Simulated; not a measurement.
# MnSb2O6, PBE +U: a self-consistent calculation at fixed positions

Program: an electronic-structure code (development build), plane waves with its own PAW datasets. The cell matches entry 4342220 of the Crystallography Open Database, at 0.990 times its volume per atom.

## Input

Lengths are in Å, energies in eV and positions fractional. Keys for the starting density, mixing and convergence are left out.

```yaml
crystal:
  lattice:
    - [5.18858741, 0.0, 0.0]
    - [-2.59428872, 4.49344592, 0.0]
    - [0.0, 0.0, 4.64672704]
  atoms:
    - { symbol: Mn, position: [0.0, 0.0, 0.0] }
    - { symbol: Sb, position: [0.33333, 0.66667, 0.5] }
    - { symbol: Sb, position: [0.66667, 0.33333, 0.5] }
    - { symbol: O, position: [0.3565, 0.0, 0.2677] }
    - { symbol: O, position: [0.0, 0.3565, 0.2677] }
    - { symbol: O, position: [0.6435, 0.6435, 0.2677] }
    - { symbol: O, position: [0.0, 0.6435, 0.7323] }
    - { symbol: O, position: [0.6435, 0.0, 0.7323] }
    - { symbol: O, position: [0.3565, 0.3565, 0.7323] }
kpoints:
  mp_grid: { grid: [4, 4, 4], shift: [0.0, 0.0, 0.0] }
magnetization:
  spin_polarized: true
scf:
  occupations: { method: fermi_dirac, width: 0.0297 }
hamiltonian:
  pseudopotentials: { kind: paw }
  xc: pbe
  hubbard:
    projectors: all-electron-ortho-atomic
    sites: [{ species: Mn, l: d, u: 3.95, j: 0.56 }]
basis:
  ecutwfc: 420
```

## Result

- Free energy: -20269.0788 eV per cell, -2252.1199 eV per atom (its zero depends on the PAW datasets)
- Energy extrapolated to zero smearing: -20269.0788 eV per cell
- Valence electrons: 81
- k-points at the start of the run: 13
- Spin: collinear
- Total spin moment of the cell: about 5.0 μB

Electrons near each atom are the smooth valence density's integral over a sphere (radii in Å: Mn 1.40, Sb 1.40, O 0.95). The spheres may overlap, only waves up to 11 Å⁻¹ are summed, and the values aren't ionic charges. The spin moments are the program's own, from other spheres that don't overlap.

| Atom | Electrons | Spin moment, μB |
|---|---|---|
| Mn 1 | 13.88 | 4.31 |
| Sb 2 | 14.00 | 0.01 |
| Sb 3 | 14.00 | 0.01 |
| O 4 | 5.77 | 0.02 |
| O 5 | 5.77 | 0.02 |
| O 6 | 5.77 | 0.02 |
| O 7 | 5.77 | 0.02 |
| O 8 | 5.77 | 0.02 |
| O 9 | 5.77 | 0.02 |

Eigenvalues of the Hubbard occupation matrices (spin up; spin down):

- Mn 1 3d: 0.99 0.99 1.00 1.00 1.00; 0.01 0.01 0.02 0.08 0.08

Long-wave Fourier components of the smooth valence density, as its integral over the cell times exp(-iG·r), in electrons:

| h k l | d, Å | Re | Im |
|---|---|---|---|
| 0 0 1 | 4.647 | -13.9 | 0.00 |
| 1 0 0 | 4.493 | -1.46 | 0.00 |
| 0 1 0 | 4.493 | -1.46 | 0.00 |
| 1 -1 0 | 4.493 | -1.46 | 0.00 |
| 0 1 1 | 3.230 | 20.1 | 0.00 |
| 0 1 -1 | 3.230 | 20.1 | 0.00 |
| 1 0 1 | 3.230 | 20.1 | 0.00 |
| 1 0 -1 | 3.230 | 20.1 | 0.00 |
| 1 -1 1 | 3.230 | 20.1 | 0.00 |
| 1 -1 -1 | 3.230 | 20.1 | 0.00 |
| 1 1 0 | 2.594 | 12.9 | 0.00 |
| 1 -2 0 | 2.594 | 12.9 | 0.00 |
| 2 -1 0 | 2.594 | 12.9 | 0.00 |
| 0 0 2 | 2.323 | 1.65 | 0.00 |

This state isn't known to be the ground state.
